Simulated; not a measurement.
# Ni2Th, PBEsol: a self-consistent calculation at fixed positions

Program: an electronic-structure code (development build), plane waves with its own PAW datasets. The cell matches entry 2310350 of the Crystallography Open Database, at 0.964 times its volume per atom.

## Input

Lengths are in Å, energies in eV and positions fractional. Keys for the starting density, mixing and convergence are left out.

```yaml
crystal:
  lattice:
    - [3.9121173, 0.0, 0.0]
    - [-1.95605865, 3.38799237, 0.0]
    - [0.0, 0.0, 3.79751993]
  atoms:
    - { symbol: Ni, position: [0.3333, 0.6667, 0.5], spin: 2, spin_axis: [-0.85435, 0.27436, 0.44138] }
    - { symbol: Ni, position: [0.6666, 0.3333, 0.5], spin: 2, spin_axis: [-0.88647, -0.3526, 0.29973] }
    - { symbol: Th, position: [0.0, 0.0, 0.0] }
kpoints:
  mp_grid: { grid: [5, 5, 5], shift: [0.0, 0.0, 0.0] }
magnetization:
  noncollinear: true
  spin_orbit: false
scf:
  occupations: { method: gaussian, width: 0.06 }
hamiltonian:
  pseudopotentials: { kind: paw }
  xc: pbesol
basis:
  ecutwfc: 420
```

## Result

- Free energy: -24667.1068 eV per cell, -8222.3689 eV per atom (its zero depends on the PAW datasets)
- Energy extrapolated to zero smearing: -24667.1031 eV per cell
- Valence electrons: 48
- k-points at the start of the run: 27
- Spin: spinor wavefunctions, with every site's spin moment under 0.01 μB

Electrons near each atom are the smooth valence density's integral over a sphere (radii in Å: Ni 1.38, Th 1.40). The spheres may overlap, only waves up to 11 Å⁻¹ are summed, and the values aren't ionic charges.

| Atom | Electrons |
|---|---|
| Ni 1 | 18.11 |
| Ni 2 | 18.11 |
| Th 3 | 8.64 |

Long-wave Fourier components of the smooth valence density, as its integral over the cell times exp(-iG·r), in electrons:

| h k l | d, Å | Re | Im |
|---|---|---|---|
| 0 0 1 | 3.797 | -24.3 | 0.00 |
| 1 0 0 | 3.388 | -9.59 | 0.00 |
| 1 -1 0 | 3.388 | -9.59 | 0.00 |
| 0 1 0 | 3.388 | -9.58 | 0.00 |
| 1 0 1 | 2.528 | 14.9 | 0.00 |
| 1 0 -1 | 2.528 | 14.9 | 0.00 |
| 1 -1 1 | 2.528 | 14.9 | 0.00 |
| 1 -1 -1 | 2.528 | 14.9 | 0.00 |
| 0 1 1 | 2.528 | 14.9 | 0.00 |
| 0 1 -1 | 2.528 | 14.9 | 0.00 |
| 2 -1 0 | 1.956 | 21.4 | 0.01 |
| 1 1 0 | 1.956 | 21.4 | 0.01 |
| 1 -2 0 | 1.956 | 21.4 | 0.01 |
| 0 0 2 | 1.899 | 20.6 | 0.00 |

This state isn't known to be the ground state.
